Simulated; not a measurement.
# Sr2F2Zn2P2, B3LYP: a self-consistent calculation at fixed positions

Program: an electronic-structure code (development build), plane waves with its own PAW datasets. The cell is strained, with displaced atoms. It was generated, and needn't be a real material.

## Input

Lengths are in Å, energies in eV and positions fractional. Keys for the starting density, mixing and convergence are left out.

```yaml
crystal:
  lattice:
    - [4.0163, 0.055651, 0.011018]
    - [0.055651, 4.29678, -0.050104]
    - [0.024628, -0.111994, 9.286222]
  atoms:
    - { symbol: Sr, position: [0.236836, 0.240659, 0.336055] }
    - { symbol: Sr, position: [0.72037, 0.746182, 0.67101] }
    - { symbol: F, position: [0.279264, 0.793563, 0.501812] }
    - { symbol: F, position: [0.764474, 0.223298, 0.516647] }
    - { symbol: Zn, position: [0.261994, 0.678723, 0.987991] }
    - { symbol: Zn, position: [0.762297, 0.242674, 0.00933] }
    - { symbol: P, position: [0.711492, 0.635375, 0.1713] }
    - { symbol: P, position: [0.266196, 0.260676, 0.830249] }
kpoints:
  mp_grid: { grid: [3, 3, 1], shift: [0, 0, 0] }
magnetization:
  spin_polarized: false
scf:
  occupations: { method: fermi_dirac, width: 0.0675 }
hamiltonian:
  pseudopotentials: { kind: paw }
  xc: b3lyp
basis:
  ecutwfc: 420
```

## Result

The hybrid ran on the mesh above. Its free energy and density were then corrected to a 5×4×2 mesh, by adding the change that a BLYP run showed between the two meshes.

- Free energy: -16917.2114 eV per cell, -2114.6514 eV per atom (its zero depends on the PAW datasets)
- Valence electrons: 68
- k-points at the start of the run: 5
- Spin: not polarised

Electrons near each atom are the smooth valence density's integral over a sphere (radii in Å: Sr 1.40, F 0.96, Zn 1.40, P 1.39). The spheres may overlap, only waves up to 11 Å⁻¹ are summed, and the values aren't ionic charges.

| Atom | Electrons |
|---|---|
| Sr 1 | 7.97 |
| Sr 2 | 7.99 |
| F 3 | 6.74 |
| F 4 | 6.73 |
| Zn 5 | 11.29 |
| Zn 6 | 11.33 |
| P 7 | 4.59 |
| P 8 | 4.54 |

Long-wave Fourier components of the smooth valence density, as its integral over the cell times exp(-iG·r), in electrons:

| h k l | d, Å | Re | Im |
|---|---|---|---|
| 0 0 1 | 9.284 | 4.59 | 1.16 |
| 0 0 2 | 4.642 | 22.2 | -0.85 |
| 0 1 0 | 4.295 | -3.18 | -1.91 |
| 1 0 0 | 4.015 | -2.23 | -0.05 |
| 0 1 -1 | 3.934 | -1.03 | -1.92 |
| 0 1 1 | 3.863 | -14.0 | -0.04 |
| 1 0 1 | 3.693 | -4.10 | -0.89 |
| 1 0 -1 | 3.678 | 4.90 | 1.22 |
| 0 1 -2 | 3.191 | -8.42 | -1.59 |
| 0 1 2 | 3.116 | 7.98 | -0.51 |
| 0 0 3 | 3.095 | 11.4 | 1.80 |
| 1 0 2 | 3.046 | 14.6 | 0.67 |
| 1 0 -2 | 3.028 | -14.3 | -1.37 |
| 1 1 0 | 2.973 | 14.9 | -2.04 |

This state isn't known to be the ground state.
